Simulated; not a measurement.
# H2BaGa2, Hartree-Fock: a self-consistent calculation at fixed positions

Program: an electronic-structure code (development build), plane waves with its own PAW datasets. The cell is strained, with displaced atoms. It was generated, and needn't be a real material.

## Input

Lengths are in Å, energies in eV and positions fractional. Keys for the starting density, mixing and convergence are left out.

```yaml
crystal:
  lattice:
    - [2.164207, 3.772198, 0.007625]
    - [-2.203525, 3.794898, -0.006814]
    - [0.01562, 0.000507, 4.785848]
  atoms:
    - { symbol: H, position: [0.333396, 0.31629, 0.144263] }
    - { symbol: H, position: [0.662365, 0.660711, 0.875501] }
    - { symbol: Ba, position: [0.99174, 0.015714, 0.021002] }
    - { symbol: Ga, position: [0.319217, 0.372633, 0.422563] }
    - { symbol: Ga, position: [0.662078, 0.687519, 0.540068] }
kpoints:
  mp_grid: { grid: [3, 3, 3], shift: [0, 0, 0] }
magnetization:
  spin_polarized: false
scf:
  occupations: { method: fermi_dirac }
hamiltonian:
  pseudopotentials: { kind: paw }
  xc: hf
basis:
  ecutwfc: 420
```

## Result

The hybrid ran on the mesh above. Its free energy and density were then corrected to a 5×5×4 mesh, by adding the change that a PBE run showed between the two meshes.

- Free energy: -13403.0202 eV per cell, -2680.6040 eV per atom (its zero depends on the PAW datasets)
- Valence electrons: 38
- k-points at the start of the run: 14
- Spin: not polarised

Electrons near each atom are the smooth valence density's integral over a sphere (radii in Å: H 0.66, Ba 1.40, Ga 1.40). The spheres may overlap, only waves up to 11 Å⁻¹ are summed, and the values aren't ionic charges.

| Atom | Electrons |
|---|---|
| H 1 | 0.88 |
| H 2 | 0.75 |
| Ba 3 | 7.39 |
| Ga 4 | 12.67 |
| Ga 5 | 12.35 |

Long-wave Fourier components of the smooth valence density, as its integral over the cell times exp(-iG·r), in electrons:

| h k l | d, Å | Re | Im |
|---|---|---|---|
| 0 0 1 | 4.786 | -13.4 | -3.33 |
| 0 1 0 | 3.800 | -7.01 | 1.56 |
| 1 1 0 | 3.783 | -5.71 | 0.97 |
| 1 0 0 | 3.766 | -5.74 | -0.34 |
| 0 1 -1 | 2.984 | 18.0 | -4.33 |
| 1 1 1 | 2.968 | 17.5 | -0.79 |
| 0 1 1 | 2.968 | 5.60 | -1.01 |
| 1 0 1 | 2.968 | 4.06 | 0.21 |
| 1 1 -1 | 2.968 | 4.07 | -0.50 |
| 1 0 -1 | 2.951 | 17.4 | -0.17 |
| 0 0 2 | 2.393 | 13.4 | 2.30 |
| 1 2 0 | 2.194 | 16.6 | -4.65 |
| 1 -1 0 | 2.184 | 16.8 | 3.74 |
| 2 1 0 | 2.174 | 17.2 | -0.93 |

This state isn't known to be the ground state.
